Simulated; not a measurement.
# Sr2F2Zn2P2, a composed functional: a self-consistent calculation at fixed positions

Program: an electronic-structure code (development build), plane waves with its own PAW datasets. The cell is strained, with displaced atoms. It was generated, and needn't be a real material.

## Input

Lengths are in Å, energies in eV and positions fractional. Keys for the starting density, mixing and convergence are left out.

```yaml
crystal:
  lattice:
    - [4.161642, -0.039535, 0.064702]
    - [-0.039535, 4.218822, 0.014043]
    - [0.144624, 0.031389, 8.794073]
  atoms:
    - { symbol: Sr, position: [0.28851, 0.227889, 0.366859] }
    - { symbol: Sr, position: [0.771654, 0.658063, 0.673312] }
    - { symbol: F, position: [0.220389, 0.726075, 0.494449] }
    - { symbol: F, position: [0.775245, 0.262401, 0.47614] }
    - { symbol: Zn, position: [0.301283, 0.681246, 0.965044] }
    - { symbol: Zn, position: [0.736778, 0.196078, 0.003556] }
    - { symbol: P, position: [0.804574, 0.68683, 0.160621] }
    - { symbol: P, position: [0.227585, 0.23634, 0.82994] }
kpoints:
  mp_grid: { grid: [4, 4, 2], shift: [0.5, 0.5, 0.5] }
magnetization:
  spin_polarized: false
scf:
  occupations: { method: fermi_dirac }
  lower_state_search: "off"
hamiltonian:
  pseudopotentials: { kind: paw }
  xc: { exchange: pbe, correlation: pbe }
basis:
  ecutwfc: 420
```

## Result

- Free energy: -16863.2446 eV per cell, -2107.9056 eV per atom (its zero depends on the PAW datasets)
- Energy extrapolated to zero smearing: -16863.2445 eV per cell
- Valence electrons: 68
- k-points at the start of the run: 16
- Spin: not polarised

Electrons near each atom are the smooth valence density's integral over a sphere (radii in Å: Sr 1.40, F 0.96, Zn 1.40, P 1.39). The spheres may overlap, only waves up to 11 Å⁻¹ are summed, and the values aren't ionic charges.

| Atom | Electrons |
|---|---|
| Sr 1 | 8.11 |
| Sr 2 | 8.05 |
| F 3 | 6.73 |
| F 4 | 6.75 |
| Zn 5 | 11.33 |
| Zn 6 | 11.25 |
| P 7 | 4.39 |
| P 8 | 4.62 |

Long-wave Fourier components of the smooth valence density, as its integral over the cell times exp(-iG·r), in electrons:

| h k l | d, Å | Re | Im |
|---|---|---|---|
| 0 0 1 | 8.791 | 3.43 | 2.33 |
| 0 0 2 | 4.395 | 23.7 | 7.06 |
| 0 1 0 | 4.218 | -5.86 | -1.63 |
| 1 0 0 | 4.160 | -0.95 | 0.44 |
| 0 1 1 | 3.814 | -5.69 | -2.05 |
| 1 0 1 | 3.807 | -6.45 | 2.46 |
| 0 1 -1 | 3.792 | 7.98 | 4.32 |
| 1 0 -1 | 3.714 | -2.59 | 1.41 |
| 1 0 2 | 3.071 | 12.4 | -3.80 |
| 0 1 2 | 3.055 | 8.72 | -0.61 |
| 0 1 -2 | 3.032 | -8.62 | -4.02 |
| 1 -1 0 | 2.990 | -14.4 | 2.29 |
| 1 0 -2 | 2.974 | -15.4 | 1.77 |
| 1 1 0 | 2.934 | 14.4 | 2.90 |

This state isn't known to be the ground state.
